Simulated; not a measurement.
# Ba2P2Ag2, PBE: a self-consistent calculation at fixed positions

Program: an electronic-structure code (development build), plane waves with its own PAW datasets. The cell is strained, with displaced atoms. It was generated, and needn't be a real material.

## Input

Lengths are in Å, energies in eV and positions fractional. Keys for the starting density, mixing and convergence are left out.

```yaml
crystal:
  lattice:
    - [2.222812, 3.865227, -0.009378]
    - [-2.237661, 3.8738, -0.007534]
    - [-0.003621, -0.019172, 8.748579]
  atoms:
    - { symbol: Ba, position: [0.990817, 0.013372, 0.002069] }
    - { symbol: Ba, position: [0.992627, 0.008694, 0.505192] }
    - { symbol: P, position: [0.331373, 0.323311, 0.247106] }
    - { symbol: P, position: [0.673438, 0.657494, 0.750757] }
    - { symbol: Ag, position: [0.337121, 0.325321, 0.749695] }
    - { symbol: Ag, position: [0.678147, 0.66742, 0.253473] }
kpoints:
  mp_grid: { grid: [5, 5, 2], shift: [0.5, 0.0, 0.0] }
magnetization:
  spin_polarized: false
scf:
  occupations: { method: fermi_dirac }
  lower_state_search: "off"
hamiltonian:
  pseudopotentials: { kind: paw }
  xc: pbe
basis:
  ecutwfc: 420
```

## Result

- Free energy: -28596.0798 eV per cell, -4766.0133 eV per atom (its zero depends on the PAW datasets)
- Energy extrapolated to zero smearing: -28596.0771 eV per cell
- Valence electrons: 68
- k-points at the start of the run: 26
- Spin: not polarised

Electrons near each atom are the smooth valence density's integral over a sphere (radii in Å: Ba 1.40, P 1.39, Ag 1.40). The spheres may overlap, only waves up to 11 Å⁻¹ are summed, and the values aren't ionic charges.

| Atom | Electrons |
|---|---|
| Ba 1 | 7.40 |
| Ba 2 | 7.39 |
| P 3 | 4.49 |
| P 4 | 4.50 |
| Ag 5 | 18.17 |
| Ag 6 | 18.17 |

Long-wave Fourier components of the smooth valence density, as the integral over the cell of the density times exp(-iG·r), in electrons:

| h k l | d, Å | Re | Im |
|---|---|---|---|
| 0 0 1 | 8.748 | -0.32 | 0.17 |
| 0 0 2 | 4.374 | -26.0 | 0.00 |
| 0 1 0 | 3.871 | -6.78 | -1.19 |
| 1 1 0 | 3.869 | -8.92 | 0.09 |
| 1 0 0 | 3.858 | -6.73 | 1.24 |
| 1 1 -1 | 3.545 | 19.4 | -0.69 |
| 0 1 -1 | 3.542 | -20.2 | -0.80 |
| 0 1 1 | 3.538 | 20.4 | -0.02 |
| 1 0 -1 | 3.534 | -20.0 | 0.79 |
| 1 1 1 | 3.533 | -19.1 | 1.05 |
| 1 0 1 | 3.526 | 20.3 | -1.26 |
| 0 0 3 | 2.916 | 0.79 | 0.16 |
| 1 1 -2 | 2.905 | 21.0 | 0.17 |
| 0 1 -2 | 2.901 | 20.3 | 0.46 |

This state isn't known to be the ground state.
